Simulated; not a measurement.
# SnMn3N, r2SCANh: a self-consistent calculation at fixed positions

Program: an electronic-structure code (development build), plane waves with its own PAW datasets. The cell is strained, with displaced atoms. It was generated, and needn't be a real material.

## Input

Lengths are in Å, energies in eV and positions fractional. Keys for the starting density, mixing and convergence are left out.

```yaml
crystal:
  lattice:
    - [4.175239, 0.000636, -0.003995]
    - [0.000636, 4.178957, -0.000542]
    - [-0.003995, -0.000542, 4.169153]
  atoms:
    - { symbol: Sn, position: [0.978115, 0.013072, 0.993257], spin: 0.0 }
    - { symbol: Mn, position: [0.998837, 0.49816, 0.513732], spin: 4.5 }
    - { symbol: Mn, position: [0.500736, 0.024823, 0.490224], spin: -4.5 }
    - { symbol: Mn, position: [0.502669, 0.50427, 0.004513], spin: 4.5 }
    - { symbol: "N", position: [0.499167, 0.496764, 0.496041], spin: 0.0 }
kpoints:
  mp_grid: { grid: [3, 3, 3], shift: [0, 0, 0] }
magnetization:
  spin_polarized: true
scf:
  occupations: { method: fermi_dirac }
hamiltonian:
  pseudopotentials: { kind: paw }
  xc: r2scanh
basis:
  ecutwfc: 500
```

## Result

The hybrid ran on the mesh above. Its free energy and density were then corrected to a 4×4×4 mesh, by adding the change that an r2SCAN run showed between the two meshes.

- Free energy: -18134.9329 eV per cell, -3626.9866 eV per atom (its zero depends on the PAW datasets)
- Valence electrons: 64
- k-points at the start of the run: 14
- Spin: collinear
- Total spin moment of the cell: about 4.1 μB

Electrons near each atom are the smooth valence density's integral over a sphere (radii in Å: Sn 1.40, Mn 1.40, N 1.02). The spheres may overlap, only waves up to 11 Å⁻¹ are summed, and the values aren't ionic charges. The spin moments are the program's own, from other spheres that don't overlap.

| Atom | Electrons | Spin moment, μB |
|---|---|---|
| Sn 1 | 12.48 | -0.10 |
| Mn 2 | 14.35 | 3.61 |
| Mn 3 | 14.43 | -3.49 |
| Mn 4 | 14.36 | 3.57 |
| N 5 | 5.02 | -0.05 |

Long-wave Fourier components of the smooth valence density, as its integral over the cell times exp(-iG·r), in electrons:

| h k l | d, Å | Re | Im |
|---|---|---|---|
| 0 1 0 | 4.179 | -6.00 | -2.66 |
| 1 0 0 | 4.175 | -6.03 | 1.75 |
| 0 0 1 | 4.169 | -5.87 | 0.29 |
| 1 1 0 | 2.954 | 1.31 | 1.55 |
| 1 -1 0 | 2.953 | 1.12 | 0.29 |
| 1 0 -1 | 2.953 | 1.18 | -1.07 |
| 0 1 -1 | 2.952 | 1.33 | 2.21 |
| 0 1 1 | 2.951 | 1.22 | 0.61 |
| 1 0 1 | 2.947 | 1.08 | 3.42 |
| 1 1 -1 | 2.412 | 30.2 | -1.08 |
| 1 -1 -1 | 2.411 | 30.3 | 3.14 |
| 1 1 1 | 2.409 | 30.3 | -1.64 |
| 1 -1 1 | 2.409 | 30.0 | 2.57 |
| 0 2 0 | 2.090 | 30.9 | -3.49 |

This state isn't known to be the ground state.
